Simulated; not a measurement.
# Gd2Se2, PBE: a self-consistent calculation at fixed positions

Program: an electronic-structure code (development build), plane waves with its own PAW datasets. The cell matches entry 9008640 of the Crystallography Open Database, at 1.040 times its volume per atom.

## Input

Lengths are in Å, energies in eV and positions fractional. Keys for the starting density, mixing and convergence are left out.

```yaml
crystal:
  lattice:
    - [2.92396686, 5.84793372, 2.92396686]
    - [2.92396686, 0.0, 2.92396686]
    - [-2.92396686, 0.0, 2.92396686]
  atoms:
    - { symbol: Gd, position: [0.0, 0.0, 0.0], spin: 7.0 }
    - { symbol: Gd, position: [0.5, 0.0, 0.5], spin: -7.0 }
    - { symbol: Se, position: [0.0, 0.5, 0.5], spin: 0.0 }
    - { symbol: Se, position: [0.5, 0.5, 0.0], spin: 0.0 }
kpoints:
  mp_grid: { grid: [3, 5, 4], shift: [0.5, 0.0, 0.0] }
magnetization:
  spin_polarized: true
scf:
  occupations: { method: cold, width: 0.076 }
hamiltonian:
  pseudopotentials: { kind: paw }
  xc: pbe
basis:
  ecutwfc: 420
```

## Result

- Free energy: -29610.0575 eV per cell, -7402.5144 eV per atom (its zero depends on the PAW datasets)
- Energy extrapolated to zero smearing: -29610.0543 eV per cell
- Valence electrons: 68
- k-points at the start of the run: 24
- Spin: collinear
- Total spin moment of the cell: about 0.0 μB

Electrons near each atom are the smooth valence density's integral over a sphere (radii in Å: Gd 1.40, Se 1.40). The spheres may overlap, only waves up to 11 Å⁻¹ are summed, and the values aren't ionic charges. The spin moments are the program's own, from other spheres that don't overlap.

| Atom | Electrons | Spin moment, μB |
|---|---|---|
| Gd 1 | 15.79 | 6.81 |
| Gd 2 | 15.79 | -6.81 |
| Se 3 | 15.21 | -0.01 |
| Se 4 | 15.21 | 0.01 |

Long-wave Fourier components of the smooth valence density, as its integral over the cell times exp(-iG·r), in electrons:

| h k l | d, Å | Re | Im |
|---|---|---|---|
| 0 1 0 | 3.376 | -0.55 | 0.00 |
| 1 0 1 | 3.376 | -0.55 | 0.00 |
| 2 1 0 | 3.376 | -0.54 | 0.00 |
| 1 0 -1 | 3.376 | -0.55 | 0.00 |
| 1 1 1 | 2.924 | 41.8 | 0.00 |
| 1 1 -1 | 2.924 | 41.8 | 0.00 |
| 2 0 0 | 2.924 | 41.8 | 0.00 |
| 1 -1 1 | 2.068 | 29.8 | 0.00 |
| 0 0 2 | 2.068 | 29.9 | 0.00 |
| 1 -1 -1 | 2.068 | 29.8 | 0.00 |
| 2 2 0 | 2.068 | 29.8 | 0.00 |
| 3 1 1 | 2.068 | 29.8 | 0.00 |
| 3 1 -1 | 2.068 | 29.8 | 0.00 |
| 1 2 -1 | 1.763 | -2.96 | 0.00 |

This state isn't known to be the ground state.
